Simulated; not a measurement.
# Ge2BLi4, PBE: a self-consistent calculation at fixed positions

Program: an electronic-structure code (development build), plane waves with its own PAW datasets. The cell is strained, with displaced atoms. It was generated, and needn't be a real material.

## Input

Lengths are in Å, energies in eV and positions fractional. Keys for the starting density, mixing and convergence are left out.

```yaml
crystal:
  lattice:
    - [4.523303, 0.01265, -0.002057]
    - [-2.250696, 3.900286, 0.004656]
    - [-2.260816, 1.301614, 6.163189]
  atoms:
    - { symbol: Ge, position: [0.436999, 0.578399, 0.236201] }
    - { symbol: Ge, position: [0.278521, 0.738636, 0.809433] }
    - { symbol: B, position: [0.076083, 0.866012, 0.37052] }
    - { symbol: Li, position: [0.839358, 0.134119, 0.536042] }
    - { symbol: Li, position: [0.680421, 0.299918, 0.094008] }
    - { symbol: Li, position: [0.9666, 0.971589, 0.013955] }
    - { symbol: Li, position: [0.51062, 0.462969, 0.62181] }
kpoints:
  mp_grid: { grid: [5, 5, 3], shift: [0.0, 0.5, 0.5] }
magnetization:
  spin_polarized: false
scf:
  occupations: { method: fermi_dirac }
  lower_state_search: "off"
hamiltonian:
  pseudopotentials: { kind: paw }
  xc: pbe
basis:
  ecutwfc: 420
```

## Result

- Free energy: -9563.5392 eV per cell, -1366.2199 eV per atom (its zero depends on the PAW datasets)
- Energy extrapolated to zero smearing: -9563.5002 eV per cell
- Valence electrons: 43
- k-points at the start of the run: 38
- Spin: not polarised

Electrons near each atom are the smooth valence density's integral over a sphere (radii in Å: Ge 1.40, B 1.15, Li 1.40). The spheres may overlap, only waves up to 11 Å⁻¹ are summed, and the values aren't ionic charges.

| Atom | Electrons |
|---|---|
| Ge 1 | 12.85 |
| Ge 2 | 12.79 |
| B 3 | 2.23 |
| Li 4 | 2.59 |
| Li 5 | 2.70 |
| Li 6 | 2.86 |
| Li 7 | 2.78 |

Long-wave Fourier components of the smooth valence density, as its integral over the cell times exp(-iG·r), in electrons:

| h k l | d, Å | Re | Im |
|---|---|---|---|
| 0 0 1 | 6.161 | 4.33 | -1.88 |
| 1 0 0 | 3.839 | -10.2 | -11.6 |
| 1 -1 -1 | 3.822 | -7.43 | 15.4 |
| 0 1 0 | 3.821 | -8.39 | 13.8 |
| 1 0 -1 | 3.612 | -6.56 | -9.45 |
| 0 1 1 | 3.601 | -4.55 | 10.9 |
| 1 -1 0 | 3.595 | -1.18 | 9.23 |
| 0 0 2 | 3.080 | -12.7 | 1.67 |
| 1 0 1 | 2.991 | 4.58 | 2.41 |
| 1 -1 -2 | 2.985 | 1.81 | -0.17 |
| 0 1 -1 | 2.981 | 3.92 | -2.60 |
| 1 0 -2 | 2.691 | 3.29 | 9.29 |
| 0 1 2 | 2.688 | 2.13 | -9.35 |
| 1 -1 1 | 2.682 | 0.56 | -12.5 |

This state isn't known to be the ground state.
